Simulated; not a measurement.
# Pr3Tl, PBE +U: a self-consistent calculation at fixed positions

Program: an electronic-structure code (development build), plane waves with its own PAW datasets. The cell matches entry 1537799 of the Crystallography Open Database, at 1.008 times its volume per atom.

## Input

Lengths are in Å, energies in eV and positions fractional. Keys for the starting density, mixing and convergence are left out.

```yaml
crystal:
  lattice:
    - [4.9384636, 0.0, 0.0]
    - [0.0, 4.9384636, 0.0]
    - [0.0, 0.0, 4.9384636]
  atoms:
    - { symbol: Pr, position: [0.0, 0.5, 0.5], spin: 2.0 }
    - { symbol: Pr, position: [0.5, 0.0, 0.5], spin: 2.0 }
    - { symbol: Pr, position: [0.5, 0.5, 0.0], spin: 2.0 }
    - { symbol: Tl, position: [0.0, 0.0, 0.0] }
kpoints:
  mp_grid: { grid: [4, 4, 4], shift: [0.0, 0.0, 0.0] }
magnetization:
  spin_polarized: true
scf:
  occupations: { method: methfessel_paxton, width: 0.0644 }
hamiltonian:
  pseudopotentials: { kind: paw }
  xc: pbe
  hubbard:
    projectors: all-electron-ortho-atomic
    sites: [{ species: Pr, l: f, u_eff: 2.44 }]
basis:
  ecutwfc: 420
```

## Result

- Free energy: -32247.1542 eV per cell, -8061.7885 eV per atom (its zero depends on the PAW datasets)
- Energy extrapolated to zero smearing: -32247.1540 eV per cell
- Valence electrons: 52
- k-points at the start of the run: 36 (the crystal's symmetry wasn't imposed)
- Spin: collinear
- Total spin moment of the cell: about 7.8 μB

Electrons near each atom are the smooth valence density's integral over a sphere (radii in Å: Pr 1.40, Tl 1.40). The spheres may overlap, only waves up to 11 Å⁻¹ are summed, and the values aren't ionic charges. The spin moments are the program's own, from other spheres that don't overlap.

| Atom | Electrons | Spin moment, μB |
|---|---|---|
| Pr 1 | 10.49 | 2.39 |
| Pr 2 | 10.49 | 2.39 |
| Pr 3 | 10.49 | 2.39 |
| Tl 4 | 11.41 | -0.03 |

Long-wave Fourier components of the smooth valence density, as its integral over the cell times exp(-iG·r), in electrons:

| h k l | d, Å | Re | Im |
|---|---|---|---|
| 0 0 1 | 4.939 | 0.94 | 0.00 |
| 0 1 0 | 4.939 | 0.94 | 0.00 |
| 1 0 0 | 4.939 | 0.94 | 0.00 |
| 0 1 1 | 3.492 | 1.35 | 0.00 |
| 0 1 -1 | 3.492 | 1.35 | 0.00 |
| 1 0 1 | 3.492 | 1.35 | 0.00 |
| 1 0 -1 | 3.492 | 1.35 | 0.00 |
| 1 1 0 | 3.492 | 1.35 | 0.00 |
| 1 -1 0 | 3.492 | 1.35 | 0.00 |
| 1 1 1 | 2.851 | 22.0 | 0.00 |
| 1 1 -1 | 2.851 | 21.9 | 0.00 |
| 1 -1 1 | 2.851 | 21.9 | 0.00 |
| 1 -1 -1 | 2.851 | 21.9 | 0.00 |
| 0 0 2 | 2.469 | 17.4 | 0.00 |

This state isn't known to be the ground state. An open f shell has many self-consistent states, and a run often ends in a higher one.
